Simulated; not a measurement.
# Os2FeGeS4, a composed functional: a self-consistent calculation at fixed positions

Program: an electronic-structure code (development build), plane waves with its own PAW datasets. The cell is a known structure type with other elements put in, at an estimated volume. It was generated, and needn't be a real material.

## Input

Lengths are in Å, energies in eV and positions fractional. Keys for the starting density, mixing and convergence are left out.

```yaml
crystal:
  lattice:
    - [0.0, 5.324641, 0.0]
    - [5.324641, 0.0, 0.0]
    - [2.66232, 2.66232, -5.254645]
  atoms:
    - { symbol: Os, position: [0.75, 0.25, 0.5] }
    - { symbol: Os, position: [0.25, 0.75, 0.5] }
    - { symbol: Fe, position: [0.0, 0.0, 0.0] }
    - { symbol: Ge, position: [0.5, 0.5, 0.0] }
    - { symbol: S, position: [0.1345, 0.1345, 0.249] }
    - { symbol: S, position: [0.8655, 0.3835, 0.751] }
    - { symbol: S, position: [0.6165, 0.6165, 0.249] }
    - { symbol: S, position: [0.3835, 0.8655, 0.751] }
kpoints:
  mp_grid: { grid: [4, 4, 4], shift: [0.0, 0.0, 0.0] }
magnetization:
  spin_polarized: false
scf:
  occupations: { method: fermi_dirac }
  lower_state_search: "off"
hamiltonian:
  pseudopotentials: { kind: paw }
  xc: { exchange: pbe, correlation: lyp }
total_charge: 1
basis:
  ecutwfc: 420
```

## Result

- Free energy: -35139.9739 eV per cell, -4392.4967 eV per atom (its zero depends on the PAW datasets)
- Energy extrapolated to zero smearing: -35139.8583 eV per cell
- Valence electrons: 85
- k-points at the start of the run: 13
- Spin: not polarised

Electrons near each atom are the smooth valence density's integral over a sphere (radii in Å: Os 1.40, Fe 1.40, Ge 1.40, S 1.32). The spheres may overlap, only waves up to 11 Å⁻¹ are summed, and the values aren't ionic charges.

| Atom | Electrons |
|---|---|
| Os 1 | 14.96 |
| Os 2 | 14.96 |
| Fe 3 | 15.52 |
| Ge 4 | 13.33 |
| S 5 | 5.65 |
| S 6 | 5.65 |
| S 7 | 5.65 |
| S 8 | 5.65 |

Long-wave Fourier components of the smooth valence density, as its integral over the cell times exp(-iG·r), in electrons:

| h k l | d, Å | Re | Im |
|---|---|---|---|
| 0 0 1 | 5.255 | 0.10 | 0.00 |
| 0 1 0 | 4.750 | 1.46 | 0.00 |
| 0 1 1 | 4.750 | 1.46 | 0.00 |
| 1 0 0 | 4.750 | 1.46 | 0.00 |
| 1 0 1 | 4.750 | 1.46 | 0.00 |
| 1 1 1 | 3.765 | 1.56 | 0.00 |
| 1 -1 0 | 3.765 | 1.56 | 0.00 |
| 1 1 0 | 3.061 | 39.7 | -10.7 |
| 1 1 2 | 3.061 | 39.7 | 10.7 |
| 1 -1 1 | 3.061 | 39.7 | -10.7 |
| 1 -1 -1 | 3.061 | 39.7 | 10.7 |
| 0 1 2 | 2.926 | 2.21 | 0.00 |
| 0 1 -1 | 2.926 | 2.21 | 0.00 |
| 1 0 2 | 2.926 | 2.21 | 0.00 |

This state isn't known to be the ground state.
